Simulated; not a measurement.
# Th2Te2O2, r2SCAN: a self-consistent calculation at fixed positions

Program: an electronic-structure code (development build), plane waves with its own PAW datasets. The cell is strained, with displaced atoms. It was generated, and needn't be a real material.

## Input

Lengths are in Å, energies in eV and positions fractional. Keys for the starting density, mixing and convergence are left out.

```yaml
crystal:
  lattice:
    - [4.033382, -0.213795, 0.000175]
    - [-0.213795, 4.244815, 0.036148]
    - [0.000319, 0.066101, 7.461108]
  atoms:
    - { symbol: Th, position: [0.202885, 0.245473, 0.173023] }
    - { symbol: Th, position: [0.727322, 0.69989, 0.83823] }
    - { symbol: Te, position: [0.231289, 0.260141, 0.635486] }
    - { symbol: Te, position: [0.689804, 0.739576, 0.375335] }
    - { symbol: O, position: [0.725395, 0.201181, 0.00785] }
    - { symbol: O, position: [0.267384, 0.762282, 0.988613] }
kpoints:
  mp_grid: { grid: [5, 4, 3], shift: [0.5, 0.0, 0.0] }
magnetization:
  spin_polarized: false
scf:
  occupations: { method: fermi_dirac }
  lower_state_search: "off"
hamiltonian:
  pseudopotentials: { kind: paw }
  xc: r2scan
basis:
  ecutwfc: 500
```

## Result

- Free energy: -41626.9108 eV per cell, -6937.8185 eV per atom (its zero depends on the PAW datasets)
- Energy extrapolated to zero smearing: -41626.9102 eV per cell
- Valence electrons: 68
- k-points at the start of the run: 31
- Spin: not polarised

Electrons near each atom are the smooth valence density's integral over a sphere (radii in Å: Th 1.40, Te 1.40, O 0.95). The spheres may overlap, only waves up to 11 Å⁻¹ are summed, and the values aren't ionic charges.

| Atom | Electrons |
|---|---|
| Th 1 | 8.52 |
| Th 2 | 8.59 |
| Te 3 | 14.32 |
| Te 4 | 14.29 |
| O 5 | 5.77 |
| O 6 | 5.78 |

Long-wave Fourier components of the smooth valence density, as its integral over the cell times exp(-iG·r), in electrons:

| h k l | d, Å | Re | Im |
|---|---|---|---|
| 0 0 1 | 7.460 | 1.18 | 0.49 |
| 0 1 0 | 4.227 | -1.36 | -0.08 |
| 1 0 0 | 4.018 | -3.40 | -0.56 |
| 0 0 2 | 3.730 | 2.83 | 0.73 |
| 0 1 1 | 3.705 | 8.48 | -1.79 |
| 0 1 -1 | 3.651 | -4.37 | 1.52 |
| 1 0 1 | 3.539 | 8.13 | 2.18 |
| 1 0 -1 | 3.535 | -6.18 | -1.51 |
| 1 -1 0 | 3.075 | 17.3 | 5.94 |
| 1 -1 -1 | 2.854 | -19.4 | -2.56 |
| 1 -1 1 | 2.831 | -15.2 | -1.61 |
| 0 1 2 | 2.821 | -22.3 | 0.73 |
| 0 1 -2 | 2.773 | 26.0 | 2.89 |
| 1 1 0 | 2.773 | -14.4 | -5.54 |

This state isn't known to be the ground state.
